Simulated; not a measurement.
# Sn2NaN2, PBE: a self-consistent calculation at fixed positions

Program: an electronic-structure code (development build), plane waves with its own PAW datasets. The cell is a crystal's, with a point defect. It was generated, and needn't be a real material.

## Input

Lengths are in Å, energies in eV and positions fractional. Keys for the starting density, mixing and convergence are left out.

```yaml
crystal:
  lattice:
    - [1.604644, 2.802916, 0.011849]
    - [-1.647741, 2.827798, 0.004904]
    - [0.022713, 0.031632, 10.540264]
  atoms:
    - { symbol: Sn, position: [0.016811, 0.974248, 0.996348] }
    - { symbol: Sn, position: [0.038224, 0.012403, 0.497161] }
    - { symbol: Na, position: [0.655265, 0.673904, 0.744794] }
    - { symbol: "N", position: [0.647429, 0.712978, 0.101392] }
    - { symbol: "N", position: [0.330863, 0.301319, 0.591707] }
kpoints:
  mp_grid: { grid: [6, 6, 2], shift: [0.5, 0.5, 0.5] }
magnetization:
  spin_polarized: false
scf:
  occupations: { method: fermi_dirac }
  lower_state_search: "off"
hamiltonian:
  pseudopotentials: { kind: paw }
  xc: pbe
basis:
  ecutwfc: 420
```

## Result

- Free energy: -14300.0804 eV per cell, -2860.0161 eV per atom (its zero depends on the PAW datasets)
- Energy extrapolated to zero smearing: -14300.0068 eV per cell
- Valence electrons: 47
- k-points at the start of the run: 36
- Spin: not polarised

Electrons near each atom are the smooth valence density's integral over a sphere (radii in Å: Sn 1.40, Na 1.40, N 1.02). The spheres may overlap, only waves up to 11 Å⁻¹ are summed, and the values aren't ionic charges.

| Atom | Electrons |
|---|---|
| Sn 1 | 12.48 |
| Sn 2 | 12.58 |
| Na 3 | 8.43 |
| N 4 | 4.69 |
| N 5 | 4.94 |

Long-wave Fourier components of the smooth valence density, as its integral over the cell times exp(-iG·r), in electrons:

| h k l | d, Å | Re | Im |
|---|---|---|---|
| 0 0 1 | 10.540 | -0.42 | 8.42 |
| 0 0 2 | 5.270 | 17.8 | -7.93 |
| 0 0 3 | 3.513 | 0.03 | -6.52 |
| 0 1 0 | 2.835 | 10.6 | 6.41 |
| 1 1 0 | 2.815 | 7.60 | -7.66 |
| 1 0 0 | 2.797 | 7.90 | 2.41 |
| 0 1 -1 | 2.738 | 2.54 | 9.63 |
| 0 1 1 | 2.737 | -1.92 | 3.61 |
| 1 1 1 | 2.724 | 3.53 | -4.03 |
| 1 1 -1 | 2.716 | -2.15 | 1.97 |
| 1 0 1 | 2.708 | -2.19 | 1.90 |
| 1 0 -1 | 2.699 | 2.38 | 8.38 |
| 0 0 4 | 2.635 | 16.0 | -1.78 |
| 0 1 -2 | 2.497 | 15.5 | -7.46 |

This state isn't known to be the ground state.
